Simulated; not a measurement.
# Zr6Al2Fe, RPBE: a self-consistent calculation at fixed positions

Program: an electronic-structure code (development build), plane waves with its own PAW datasets. The cell is a slab in vacuum. It was generated, and needn't be a real material.

## Input

Lengths are in Å, energies in eV and positions fractional. Keys for the starting density, mixing and convergence are left out.

```yaml
crystal:
  lattice:
    - [7.896084, 0.0, 0.0]
    - [-0.064382, -3.298575, 0.0]
    - [0.0, 0.0, 22.06865662]
  atoms:
    - { symbol: Zr, position: [0.859422, 0.47161, 0.61094329] }
    - { symbol: Zr, position: [0.466157, 0.49776, 0.54276401] }
    - { symbol: Zr, position: [0.930009, 0.526, 0.38516164] }
    - { symbol: Al, position: [0.095269, 0.516164, 0.51664845] }
    - { symbol: Al, position: [0.580675, 0.499833, 0.40888756] }
    - { symbol: Fe, position: [0.620754, 0.008327, 0.61483836] }
    - { symbol: Zr, position: [0.202986, 0.98598, 0.61383497] }
    - { symbol: Zr, position: [0.278783, 0.013881, 0.43149743] }
    - { symbol: Zr, position: [0.768552, 0.962953, 0.49346557] }
kpoints:
  mp_grid: { grid: [3, 6, 1], shift: [0.5, 0.0, 0.0] }
magnetization:
  spin_polarized: false
scf:
  occupations: { method: fermi_dirac }
  lower_state_search: "off"
hamiltonian:
  pseudopotentials: { kind: paw }
  xc: rpbe
efield:
  axis: 3
  dipole_correction: true
basis:
  ecutwfc: 420
```

## Result

- Free energy: -30706.5802 eV per cell, -3411.8422 eV per atom (its zero depends on the PAW datasets)
- Energy extrapolated to zero smearing: -30706.3730 eV per cell
- Valence electrons: 94
- k-points at the start of the run: 10
- Spin: not polarised

Electrons near each atom are the smooth valence density's integral over a sphere (radii in Å: Zr 1.40, Al 1.40, Fe 1.40). The spheres may overlap, only waves up to 11 Å⁻¹ are summed, and the values aren't ionic charges.

| Atom | Electrons |
|---|---|
| Zr 1 | 10.19 |
| Zr 2 | 10.16 |
| Zr 3 | 9.95 |
| Al 4 | 2.25 |
| Al 5 | 2.08 |
| Fe 6 | 15.79 |
| Zr 7 | 10.02 |
| Zr 8 | 9.93 |
| Zr 9 | 10.06 |

Long-wave Fourier components of the smooth valence density, as its integral over the cell times exp(-iG·r), in electrons:

| h k l | d, Å | Re | Im |
|---|---|---|---|
| 0 0 1 | 22.069 | -78.1 | 14.5 |
| 0 0 2 | 11.034 | 39.1 | -20.9 |
| 1 0 0 | 7.895 | -2.83 | 10.7 |
| 1 0 1 | 7.433 | -1.32 | -16.1 |
| 1 0 -1 | 7.433 | 9.07 | -0.53 |
| 0 0 3 | 7.356 | 2.48 | 16.3 |
| 1 0 2 | 6.420 | 2.40 | 14.9 |
| 1 0 -2 | 6.420 | -14.5 | -9.27 |
| 0 0 4 | 5.517 | -28.0 | -4.02 |
| 1 0 3 | 5.382 | -1.32 | -9.06 |
| 1 0 -3 | 5.382 | 15.8 | 13.6 |
| 1 0 4 | 4.522 | -0.40 | 3.01 |
| 1 0 -4 | 4.522 | -11.8 | -10.1 |
| 0 0 5 | 4.414 | 30.1 | -8.80 |

This state isn't known to be the ground state.
